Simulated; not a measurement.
# EuSi2Mn2, r2SCAN: a self-consistent calculation at fixed positions

Program: an electronic-structure code (development build), plane waves with its own PAW datasets. The cell is a known structure type with other elements put in, then strained and with its atoms displaced. It was generated, and needn't be a real material.

## Input

Lengths are in Å, energies in eV and positions fractional. Keys for the starting density, mixing and convergence are left out.

```yaml
crystal:
  lattice:
    - [-0.002312, 4.053703, -0.003313]
    - [4.045277, -0.002312, -0.006317]
    - [2.029726, 2.030018, -5.292839]
  atoms:
    - { symbol: Eu, position: [0.001612, 0.989289, 0.018104] }
    - { symbol: Si, position: [0.419875, 0.434284, 0.207807] }
    - { symbol: Si, position: [0.603311, 0.607561, 0.762818] }
    - { symbol: Mn, position: [0.74674, 0.260683, 0.477735] }
    - { symbol: Mn, position: [0.215121, 0.75933, 0.509656] }
kpoints:
  mp_grid: { grid: [5, 5, 4], shift: [0.0, 0.0, 0.5] }
magnetization:
  spin_polarized: true
scf:
  occupations: { method: fermi_dirac }
hamiltonian:
  pseudopotentials: { kind: paw }
  xc: r2scan
basis:
  ecutwfc: 500
```

## Result

- Free energy: -17868.7325 eV per cell, -3573.7465 eV per atom (its zero depends on the PAW datasets)
- Energy extrapolated to zero smearing: -17868.6729 eV per cell
- Valence electrons: 55
- k-points at the start of the run: 50
- Spin: collinear
- Total spin moment of the cell: about 6.8 μB

Electrons near each atom are the smooth valence density's integral over a sphere (radii in Å: Eu 1.40, Si 1.40, Mn 1.40). The spheres may overlap, only waves up to 11 Å⁻¹ are summed, and the values aren't ionic charges. The spin moments are the program's own, from other spheres that don't overlap.

| Atom | Electrons | Spin moment, μB |
|---|---|---|
| Eu 1 | 14.88 | 6.62 |
| Si 2 | 3.68 | -0.01 |
| Si 3 | 3.68 | -0.03 |
| Mn 4 | 14.45 | -3.39 |
| Mn 5 | 14.43 | 3.36 |

Long-wave Fourier components of the smooth valence density, as its integral over the cell times exp(-iG·r), in electrons:

| h k l | d, Å | Re | Im |
|---|---|---|---|
| 0 0 1 | 5.288 | -11.5 | -2.52 |
| 1 0 1 | 3.787 | 9.03 | -1.49 |
| 1 0 0 | 3.783 | 10.8 | 0.39 |
| 0 1 1 | 3.782 | 6.91 | -0.38 |
| 0 1 0 | 3.774 | 8.30 | 1.21 |
| 1 -1 0 | 2.865 | -8.58 | -4.26 |
| 1 1 1 | 2.862 | -8.98 | -2.70 |
| 1 0 2 | 2.662 | 7.45 | -2.35 |
| 0 1 2 | 2.662 | 13.3 | -1.26 |
| 1 0 -1 | 2.658 | 5.39 | 0.46 |
| 0 1 -1 | 2.654 | 11.0 | 1.21 |
| 0 0 2 | 2.644 | 25.5 | -0.74 |
| 1 1 2 | 2.520 | 26.0 | 1.13 |
| 1 -1 -1 | 2.520 | 26.1 | 2.87 |

This state isn't known to be the ground state.
